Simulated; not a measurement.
# OCSH4, r2SCAN: a self-consistent calculation at fixed positions

Program: an electronic-structure code (development build), plane waves with its own PAW datasets. The system is an isolated atom, molecule or cluster in a periodic box.

## Input

Lengths are in Å, energies in eV and positions fractional. Keys for the starting density, mixing and convergence are left out.

```yaml
crystal:
  lattice:
    - [11.39568, 0.0, 0.0]
    - [0.0, 10.154338, 0.0]
    - [0.0, 0.0, 10.740269]
  atoms:
    - { symbol: O, position: [0.447846571, 0.423434432, 0.471358683] }
    - { symbol: C, position: [0.424535272, 0.521295331, 0.559483668] }
    - { symbol: S, position: [0.556119889, 0.471176403, 0.374615341] }
    - { symbol: H, position: [0.353069712, 0.496985066, 0.625384659] }
    - { symbol: H, position: [0.498973201, 0.552493832, 0.610608423] }
    - { symbol: H, position: [0.393279818, 0.603768424, 0.522155299] }
    - { symbol: H, position: [0.646930288, 0.396231576, 0.420909277] }
kpoints:
  mp_grid: { grid: [1, 1, 1], shift: [0.0, 0.0, 0.0] }
magnetization:
  spin_polarized: false
scf:
  occupations: { method: fermi_dirac, width: 0.0147 }
  lower_state_search: "off"
hamiltonian:
  pseudopotentials: { kind: paw }
  xc: r2scan
basis:
  ecutwfc: 500
```

## Result

- Free energy: -1788.1293 eV per cell, -255.4470 eV per atom (its zero depends on the PAW datasets)
- Energy extrapolated to zero smearing: -1788.1293 eV per cell
- Valence electrons: 20
- k-points at the start of the run: 1
- Spin: not polarised

Electrons near each atom are the smooth valence density's integral over a sphere (radii in Å: O 0.95, C 1.06, S 1.32, H 0.66). The spheres may overlap, only waves up to 11 Å⁻¹ are summed, and the values aren't ionic charges.

| Atom | Electrons |
|---|---|
| O 1 | 5.91 |
| C 2 | 4.96 |
| S 3 | 5.79 |
| H 4 | 0.86 |
| H 5 | 0.93 |
| H 6 | 1.03 |
| H 7 | 0.74 |

Long-wave Fourier components of the smooth valence density, as its integral over the cell times exp(-iG·r), in electrons:

| h k l | d, Å | Re | Im |
|---|---|---|---|
| 1 0 0 | 11.396 | -17.2 | -2.33 |
| 0 0 1 | 10.740 | -16.5 | -2.74 |
| 0 1 0 | 10.154 | -17.8 | -2.96 |
| 1 0 1 | 7.816 | 16.7 | 5.12 |
| 1 0 -1 | 7.816 | 11.7 | 0.03 |
| 1 1 0 | 7.581 | 15.7 | 4.77 |
| 1 -1 0 | 7.581 | 15.0 | -0.49 |
| 0 1 1 | 7.379 | 12.7 | 4.81 |
| 0 1 -1 | 7.379 | 16.4 | 0.24 |
| 1 1 1 | 6.194 | -13.5 | -6.86 |
| 1 1 -1 | 6.194 | -12.1 | -2.32 |
| 1 -1 1 | 6.194 | -16.3 | -2.09 |
| 1 -1 -1 | 6.194 | -8.56 | 1.98 |
| 2 0 0 | 5.698 | 10.7 | 3.94 |

This state isn't known to be the ground state.
